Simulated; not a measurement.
# P6N10, a composed functional: a self-consistent calculation at fixed positions

Program: an electronic-structure code (development build), plane waves with its own PAW datasets. The cell matches entry 6000643 of the Crystallography Open Database, at 1.040 times its volume per atom.

## Input

Lengths are in Å, energies in eV and positions fractional. Keys for the starting density, mixing and convergence are left out.

```yaml
crystal:
  lattice:
    - [4.113172, 2.955088, 0.0]
    - [4.113172, -2.955088, 0.0]
    - [-0.073291, -2.955088, -8.353557]
  atoms:
    - { symbol: P, position: [0.5182, 0.4818, 0.0] }
    - { symbol: P, position: [0.9818, 0.5182, 0.5] }
    - { symbol: P, position: [0.027, 0.936, 0.691] }
    - { symbol: P, position: [0.127, 0.336, 0.191] }
    - { symbol: P, position: [0.4614, 0.0726, 0.804] }
    - { symbol: P, position: [0.3766, 0.6574, 0.304] }
    - { symbol: "N", position: [0.737, 0.012, 0.731] }
    - { symbol: "N", position: [0.243, 0.006, 0.231] }
    - { symbol: "N", position: [0.02, 0.788, 0.55] }
    - { symbol: "N", position: [0.838, 0.47, 0.05] }
    - { symbol: "N", position: [0.423, 0.251, 0.934] }
    - { symbol: "N", position: [0.685, 0.489, 0.434] }
    - { symbol: "N", position: [0.346, 0.791, 0.853] }
    - { symbol: "N", position: [0.144, 0.493, 0.353] }
    - { symbol: "N", position: [0.143, 0.221, 0.652] }
    - { symbol: "N", position: [0.373, 0.491, 0.152] }
kpoints:
  mp_grid: { grid: [4, 4, 2], shift: [0.0, 0.0, 0.5] }
magnetization:
  spin_polarized: false
scf:
  occupations: { method: gaussian, width: 0.0665 }
  lower_state_search: "off"
hamiltonian:
  pseudopotentials: { kind: paw }
  xc: { exchange: r2scan, correlation: pbe }
basis:
  ecutwfc: 500
```

## Result

- Free energy: -8410.7756 eV per cell, -525.6735 eV per atom (its zero depends on the PAW datasets)
- Energy extrapolated to zero smearing: -8410.7756 eV per cell
- Valence electrons: 80
- k-points at the start of the run: 16
- Spin: not polarised

Electrons near each atom are the smooth valence density's integral over a sphere (radii in Å: P 1.39, N 1.02). The spheres may overlap, only waves up to 11 Å⁻¹ are summed, and the values aren't ionic charges.

| Atom | Electrons |
|---|---|
| P 1 | 7.90 |
| P 2 | 7.90 |
| P 3 | 7.61 |
| P 4 | 7.61 |
| P 5 | 7.31 |
| P 6 | 7.31 |
| N 7 | 5.46 |
| N 8 | 5.46 |
| N 9 | 5.48 |
| N 10 | 5.48 |
| N 11 | 5.47 |
| N 12 | 5.47 |
| N 13 | 5.43 |
| N 14 | 5.43 |
| N 15 | 5.50 |
| N 16 | 5.50 |

Long-wave Fourier components of the smooth valence density, as its integral over the cell times exp(-iG·r), in electrons:

| h k l | d, Å | Re | Im |
|---|---|---|---|
| 0 1 0 | 4.620 | -9.11 | -2.52 |
| 1 0 -1 | 4.620 | -9.11 | -2.52 |
| 0 1 1 | 4.607 | -0.78 | 12.8 |
| 1 0 0 | 4.607 | 0.78 | -12.8 |
| 0 0 2 | 4.177 | -3.26 | -0.83 |
| 1 1 -1 | 3.703 | 6.75 | -0.98 |
| 1 1 1 | 3.677 | -3.90 | -2.69 |
| 0 1 -1 | 3.645 | -0.89 | -22.3 |
| 1 0 -2 | 3.645 | 0.89 | 22.3 |
| 0 1 2 | 3.627 | -20.0 | -2.49 |
| 1 0 1 | 3.627 | -20.0 | -2.49 |
| 1 -1 -1 | 2.955 | -0.19 | 0.00 |
| 1 -1 0 | 2.786 | 1.09 | -4.20 |
| 1 -1 -2 | 2.786 | -1.09 | -4.20 |

This state isn't known to be the ground state.
